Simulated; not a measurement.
# YbOs2Si2, PBE: a self-consistent calculation at fixed positions

Program: an electronic-structure code (development build), plane waves with its own PAW datasets. The cell is strained, with displaced atoms. It was generated, and needn't be a real material.

## Input

Lengths are in Å, energies in eV and positions fractional. Keys for the starting density, mixing and convergence are left out.

```yaml
crystal:
  lattice:
    - [0.067337, 4.14271, 0.06683]
    - [4.163722, 0.067337, 0.043744]
    - [2.064422, 2.026944, -4.811808]
  atoms:
    - { symbol: Yb, position: [0.998585, 0.966222, 0.97258] }
    - { symbol: Os, position: [0.654002, 0.253895, 0.561681] }
    - { symbol: Os, position: [0.267194, 0.737094, 0.477892] }
    - { symbol: Si, position: [0.389575, 0.399903, 0.216904] }
    - { symbol: Si, position: [0.637206, 0.665079, 0.717653] }
kpoints:
  mp_grid: { grid: [5, 5, 4], shift: [0.5, 0.0, 0.0] }
magnetization:
  spin_polarized: true
scf:
  occupations: { method: cold, width: 0.0131 }
hamiltonian:
  pseudopotentials: { kind: paw }
  xc: pbe
basis:
  ecutwfc: 420
```

## Result

- Free energy: -37836.4705 eV per cell, -7567.2941 eV per atom (its zero depends on the PAW datasets)
- Energy extrapolated to zero smearing: -37836.4705 eV per cell
- Valence electrons: 64
- k-points at the start of the run: 51
- Spin: collinear, with every site's spin moment under 0.01 μB

Electrons near each atom are the smooth valence density's integral over a sphere (radii in Å: Yb 1.40, Os 1.40, Si 1.40). The spheres may overlap, only waves up to 11 Å⁻¹ are summed, and the values aren't ionic charges.

| Atom | Electrons |
|---|---|
| Yb 1 | 22.12 |
| Os 2 | 15.29 |
| Os 3 | 15.18 |
| Si 4 | 3.81 |
| Si 5 | 4.58 |

Long-wave Fourier components of the smooth valence density, as its integral over the cell times exp(-iG·r), in electrons:

| h k l | d, Å | Re | Im |
|---|---|---|---|
| 0 0 1 | 4.864 | -4.51 | 6.60 |
| 0 1 0 | 3.854 | 14.6 | 4.43 |
| 1 0 0 | 3.853 | 8.32 | -1.54 |
| 0 1 1 | 3.798 | 21.4 | 6.31 |
| 1 0 1 | 3.766 | 17.6 | 3.24 |
| 1 1 1 | 2.983 | -0.67 | 3.33 |
| 1 -1 0 | 2.889 | 2.00 | -6.53 |
| 1 0 -1 | 2.593 | 23.9 | 0.59 |
| 1 1 0 | 2.586 | 28.6 | 7.26 |
| 0 1 -1 | 2.583 | 12.6 | -0.24 |
| 0 1 2 | 2.533 | 5.29 | 9.67 |
| 1 0 2 | 2.514 | 16.9 | 5.30 |
| 1 1 2 | 2.502 | 26.5 | 8.20 |
| 1 -1 -1 | 2.493 | 24.2 | -1.53 |

This state isn't known to be the ground state.
